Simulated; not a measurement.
# C3NSH7, a composed functional: a self-consistent calculation at fixed positions

Program: an electronic-structure code (development build), plane waves with its own PAW datasets. The system is an isolated atom, molecule or cluster in a periodic box.

## Input

Lengths are in Å, energies in eV and positions fractional. Keys for the starting density, mixing and convergence are left out.

```yaml
crystal:
  lattice:
    - [10.356495, 0.0, 0.0]
    - [0.0, 10.667871, 0.0]
    - [0.0, 0.0, 11.012737]
  atoms:
    - { symbol: C, position: [0.413401578, 0.425351271, 0.420779674] }
    - { symbol: "N", position: [0.444895823, 0.546236294, 0.433839352] }
    - { symbol: C, position: [0.443228334, 0.571308159, 0.555643971] }
    - { symbol: C, position: [0.583618351, 0.527156321, 0.6005458] }
    - { symbol: S, position: [0.506183562, 0.333597896, 0.323151224] }
    - { symbol: H, position: [0.349214687, 0.370450363, 0.460774687] }
    - { symbol: H, position: [0.343627792, 0.583921041, 0.407993111] }
    - { symbol: H, position: [0.445424565, 0.666402104, 0.579348171] }
    - { symbol: H, position: [0.365945018, 0.530334535, 0.615626366] }
    - { symbol: H, position: [0.579948561, 0.42331303, 0.624414021] }
    - { symbol: H, position: [0.597708736, 0.574907567, 0.676848776] }
    - { symbol: H, position: [0.656372208, 0.529999305, 0.533791144] }
kpoints:
  mp_grid: { grid: [1, 1, 1], shift: [0.0, 0.0, 0.0] }
magnetization:
  spin_polarized: false
scf:
  occupations: { method: fixed }
  lower_state_search: "off"
hamiltonian:
  pseudopotentials: { kind: paw }
  xc: { exchange: r2scan, correlation: pbe }
basis:
  ecutwfc: 500
```

## Result

- Free energy: -2156.1082 eV per cell, -179.6757 eV per atom (its zero depends on the PAW datasets)
- Valence electrons: 30
- k-points at the start of the run: 1
- Spin: not polarised

Electrons near each atom are the smooth valence density's integral over a sphere (radii in Å: C 1.06, N 1.02, S 1.32, H 0.66). The spheres may overlap, only waves up to 11 Å⁻¹ are summed, and the values aren't ionic charges.

| Atom | Electrons |
|---|---|
| C 1 | 4.67 |
| N 2 | 5.68 |
| C 3 | 4.90 |
| C 4 | 4.67 |
| S 5 | 5.43 |
| H 6 | 1.02 |
| H 7 | 0.76 |
| H 8 | 0.96 |
| H 9 | 0.86 |
| H 10 | 0.83 |
| H 11 | 1.02 |
| H 12 | 0.92 |

Long-wave Fourier components of the smooth valence density, as its integral over the cell times exp(-iG·r), in electrons:

| h k l | d, Å | Re | Im |
|---|---|---|---|
| 0 0 1 | 11.013 | -22.3 | -3.37 |
| 0 1 0 | 10.668 | -23.6 | -2.07 |
| 1 0 0 | 10.357 | -25.2 | -3.37 |
| 0 1 1 | 7.662 | 12.4 | 0.42 |
| 0 1 -1 | 7.662 | 24.2 | -1.09 |
| 1 0 1 | 7.545 | 15.6 | 6.75 |
| 1 0 -1 | 7.545 | 21.4 | 0.05 |
| 1 1 0 | 7.431 | 19.6 | 4.54 |
| 1 -1 0 | 7.431 | 19.6 | 0.64 |
| 1 1 1 | 6.160 | -7.27 | -3.12 |
| 1 1 -1 | 6.160 | -23.0 | -1.54 |
| 1 -1 1 | 6.160 | -17.7 | -4.08 |
| 1 -1 -1 | 6.160 | -12.5 | -1.85 |
| 0 0 2 | 5.506 | 7.30 | 2.06 |

This state isn't known to be the ground state.
